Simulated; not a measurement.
# Sb2Cd2Br2S4, PBE: a self-consistent calculation at fixed positions

Program: an electronic-structure code (development build), plane waves with its own PAW datasets. The cell is disordered. It was generated, and needn't be a real material.

## Input

Lengths are in Å, energies in eV and positions fractional. Keys for the starting density, mixing and convergence are left out.

```yaml
crystal:
  lattice:
    - [6.396991, -1.271946, -0.918288]
    - [0.003984, 7.043442, 0.411633]
    - [-0.314494, -0.430996, 5.909453]
  atoms:
    - { symbol: Sb, position: [0.099539, 0.622976, 0.797333] }
    - { symbol: Sb, position: [0.776158, 0.749397, 0.383416] }
    - { symbol: Cd, position: [0.084074, 0.094932, 0.728908] }
    - { symbol: Cd, position: [0.854571, 0.319252, 0.302425] }
    - { symbol: Br, position: [0.508941, 0.974574, 0.059477] }
    - { symbol: Br, position: [0.424309, 0.903034, 0.56215] }
    - { symbol: S, position: [0.62186, 0.288146, 0.730322] }
    - { symbol: S, position: [0.236388, 0.168574, 0.240743] }
    - { symbol: S, position: [0.293395, 0.562272, 0.275844] }
    - { symbol: S, position: [0.663841, 0.668156, 0.873304] }
kpoints:
  mp_grid: { grid: [3, 3, 3], shift: [0.0, 0.0, 0.5] }
magnetization:
  spin_polarized: false
scf:
  occupations: { method: fermi_dirac }
  lower_state_search: "off"
hamiltonian:
  pseudopotentials: { kind: paw }
  xc: pbe
basis:
  ecutwfc: 420
```

## Result

- Free energy: -38647.6642 eV per cell, -3864.7664 eV per atom (its zero depends on the PAW datasets)
- Energy extrapolated to zero smearing: -38647.5522 eV per cell
- Valence electrons: 108
- k-points at the start of the run: 14
- Spin: not polarised

Electrons near each atom are the smooth valence density's integral over a sphere (radii in Å: Sb 1.40, Cd 1.40, Br 1.40, S 1.32). The spheres may overlap, only waves up to 11 Å⁻¹ are summed, and the values aren't ionic charges.

| Atom | Electrons |
|---|---|
| Sb 1 | 12.74 |
| Sb 2 | 12.79 |
| Cd 3 | 18.48 |
| Cd 4 | 18.46 |
| Br 5 | 6.01 |
| Br 6 | 6.00 |
| S 7 | 4.92 |
| S 8 | 4.95 |
| S 9 | 4.95 |
| S 10 | 4.98 |

Long-wave Fourier components of the smooth valence density, as the integral over the cell of the density times exp(-iG·r), in electrons:

| h k l | d, Å | Re | Im |
|---|---|---|---|
| 0 1 0 | 6.903 | 2.58 | -3.21 |
| 1 0 0 | 6.344 | 21.2 | 6.03 |
| 0 0 1 | 5.833 | -11.5 | 3.16 |
| 1 -1 0 | 5.240 | -3.94 | 1.73 |
| 1 0 -1 | 4.748 | -27.4 | -17.4 |
| 0 1 -1 | 4.573 | 4.62 | -10.7 |
| 0 1 1 | 4.346 | -7.83 | 11.9 |
| 1 1 0 | 4.255 | -4.39 | -20.9 |
| 1 -1 -1 | 4.135 | -13.1 | -10.8 |
| 1 0 1 | 3.949 | 16.2 | -0.12 |
| 1 1 -1 | 3.722 | 5.45 | -0.39 |
| 1 -1 1 | 3.698 | 2.63 | 10.2 |
| 0 2 0 | 3.452 | -12.8 | -13.9 |
| 1 -2 0 | 3.334 | 18.2 | -7.76 |

This state isn't known to be the ground state.
